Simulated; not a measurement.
# Zn8S7, r2SCAN: a self-consistent calculation at fixed positions

Program: an electronic-structure code (development build), plane waves with its own PAW datasets. The cell is a crystal's, with a point defect. It was generated, and needn't be a real material.

## Input

Lengths are in Å, energies in eV and positions fractional. Keys for the starting density, mixing and convergence are left out.

```yaml
crystal:
  lattice:
    - [0.0, 5.44826254, 5.44826254]
    - [5.44826254, 0.0, 5.44826254]
    - [5.44826254, 5.44826254, 0.0]
  atoms:
    - { symbol: Zn, position: [0.0, 0.0, 0.0] }
    - { symbol: Zn, position: [0.0, 0.0, 0.5] }
    - { symbol: Zn, position: [0.0, 0.5, 0.0] }
    - { symbol: Zn, position: [0.004298214, 0.498567262, 0.498567262], spin: 0.25 }
    - { symbol: Zn, position: [0.5, 0.0, 0.0] }
    - { symbol: Zn, position: [0.498567262, 0.004298214, 0.498567262], spin: 0.25 }
    - { symbol: Zn, position: [0.498567262, 0.498567262, 0.004298214], spin: 0.25 }
    - { symbol: Zn, position: [0.498567262, 0.498567262, 0.498567262], spin: 0.25 }
    - { symbol: S, position: [0.125, 0.125, 0.125] }
    - { symbol: S, position: [0.125, 0.125, 0.625] }
    - { symbol: S, position: [0.125, 0.625, 0.125] }
    - { symbol: S, position: [0.125, 0.625, 0.625] }
    - { symbol: S, position: [0.625, 0.125, 0.125] }
    - { symbol: S, position: [0.625, 0.125, 0.625] }
    - { symbol: S, position: [0.625, 0.625, 0.125] }
kpoints:
  mp_grid: { grid: [3, 3, 3], shift: [0.0, 0.0, 0.0] }
magnetization:
  spin_polarized: true
scf:
  occupations: { method: fermi_dirac, width: 0.0153 }
hamiltonian:
  pseudopotentials: { kind: paw }
  xc: r2scan
basis:
  ecutwfc: 500
total_charge: 1
```

## Result

- Free energy: -32963.1235 eV per cell, -2197.5416 eV per atom (its zero depends on the PAW datasets)
- Energy extrapolated to zero smearing: -32963.1223 eV per cell
- Valence electrons: 137
- k-points at the start of the run: 4
- Spin: collinear, with every site's spin moment under 0.01 μB

Electrons near each atom are the smooth valence density's integral over a sphere (radii in Å: Zn 1.40, S 1.32). The spheres may overlap, only waves up to 11 Å⁻¹ are summed, and the values aren't ionic charges.

| Atom | Electrons |
|---|---|
| Zn 1 | 11.32 |
| Zn 2 | 11.32 |
| Zn 3 | 11.32 |
| Zn 4 | 11.14 |
| Zn 5 | 11.32 |
| Zn 6 | 11.14 |
| Zn 7 | 11.14 |
| Zn 8 | 11.14 |
| S 9 | 5.42 |
| S 10 | 5.40 |
| S 11 | 5.40 |
| S 12 | 5.40 |
| S 13 | 5.40 |
| S 14 | 5.40 |
| S 15 | 5.40 |

Long-wave Fourier components of the smooth valence density, as its integral over the cell times exp(-iG·r), in electrons:

| h k l | d, Å | Re | Im |
|---|---|---|---|
| 0 0 1 | 6.291 | 3.67 | -4.22 |
| 0 1 0 | 6.291 | 3.67 | -4.22 |
| 1 0 0 | 6.291 | 3.67 | -4.22 |
| 1 1 1 | 6.291 | -3.67 | -4.22 |
| 0 1 1 | 5.448 | 0.00 | 5.52 |
| 1 0 1 | 5.448 | 0.00 | 5.52 |
| 1 1 0 | 5.448 | 0.00 | 5.52 |
| 1 2 1 | 3.853 | 3.71 | 0.00 |
| 2 1 1 | 3.853 | 3.71 | 0.00 |
| 0 1 -1 | 3.853 | -3.71 | 0.00 |
| 1 0 -1 | 3.853 | -3.71 | 0.00 |
| 1 1 2 | 3.853 | 3.71 | 0.00 |
| 1 -1 0 | 3.853 | -3.71 | 0.00 |
| 0 1 2 | 3.285 | -2.13 | -2.32 |

This state isn't known to be the ground state.
